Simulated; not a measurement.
# CuSe, r2SCAN with spin-orbit coupling: a self-consistent calculation at fixed positions

Program: an electronic-structure code (development build), plane waves with its own PAW datasets. The cell is a known structure type with other elements put in, at an estimated volume. It was generated, and needn't be a real material.

## Input

Lengths are in Å, energies in eV and positions fractional. Keys for the starting density, mixing and convergence are left out.

```yaml
crystal:
  lattice:
    - [0.0, 2.809149, 2.809149]
    - [2.809149, 0.0, 2.809149]
    - [2.809149, 2.809149, 0.0]
  atoms:
    - { symbol: Cu, position: [0.0, 0.0, 0.0], spin: 1, spin_axis: [0.70711, 0.70711, 0.0] }
    - { symbol: Se, position: [0.25, 0.25, 0.25] }
kpoints:
  mp_grid: { grid: [6, 6, 6], shift: [0.0, 0.0, 0.0] }
magnetization:
  noncollinear: true
  spin_orbit: true
scf:
  occupations: { method: fermi_dirac }
hamiltonian:
  pseudopotentials: { kind: paw_fr }
  xc: r2scan
basis:
  ecutwfc: 500
```

## Result

- Free energy: -12104.7144 eV per cell, -6052.3572 eV per atom (its zero depends on the PAW datasets)
- Energy extrapolated to zero smearing: -12104.6832 eV per cell
- Valence electrons: 35
- k-points at the start of the run: 75
- Spin: spinor wavefunctions, with every site's spin moment under 0.01 μB

Electrons near each atom are the smooth valence density's integral over a sphere (radii in Å: Cu 1.40, Se 1.40). The spheres may overlap, only waves up to 11 Å⁻¹ are summed, and the values aren't ionic charges.

| Atom | Electrons |
|---|---|
| Cu 1 | 18.45 |
| Se 2 | 15.04 |

Long-wave Fourier components of the smooth valence density, as the integral over the cell of the density times exp(-iG·r), in electrons:

| h k l | d, Å | Re | Im |
|---|---|---|---|
| 1 1 1 | 3.244 | 15.0 | 11.4 |
| 0 0 1 | 3.244 | 15.0 | -11.4 |
| 0 1 0 | 3.244 | 15.0 | -11.4 |
| 1 0 0 | 3.244 | 15.0 | -11.4 |
| 0 1 1 | 2.809 | 3.70 | 0.00 |
| 1 0 1 | 2.809 | 3.70 | 0.00 |
| 1 1 0 | 2.809 | 3.70 | 0.00 |
| 1 2 1 | 1.986 | 19.1 | 0.00 |
| 2 1 1 | 1.986 | 19.1 | 0.00 |
| 0 1 -1 | 1.986 | 19.1 | 0.00 |
| 1 0 -1 | 1.986 | 19.1 | 0.00 |
| 1 1 2 | 1.986 | 19.1 | 0.00 |
| 1 -1 0 | 1.986 | 19.1 | 0.00 |
| 0 1 2 | 1.694 | 9.83 | 6.47 |

This state isn't known to be the ground state.
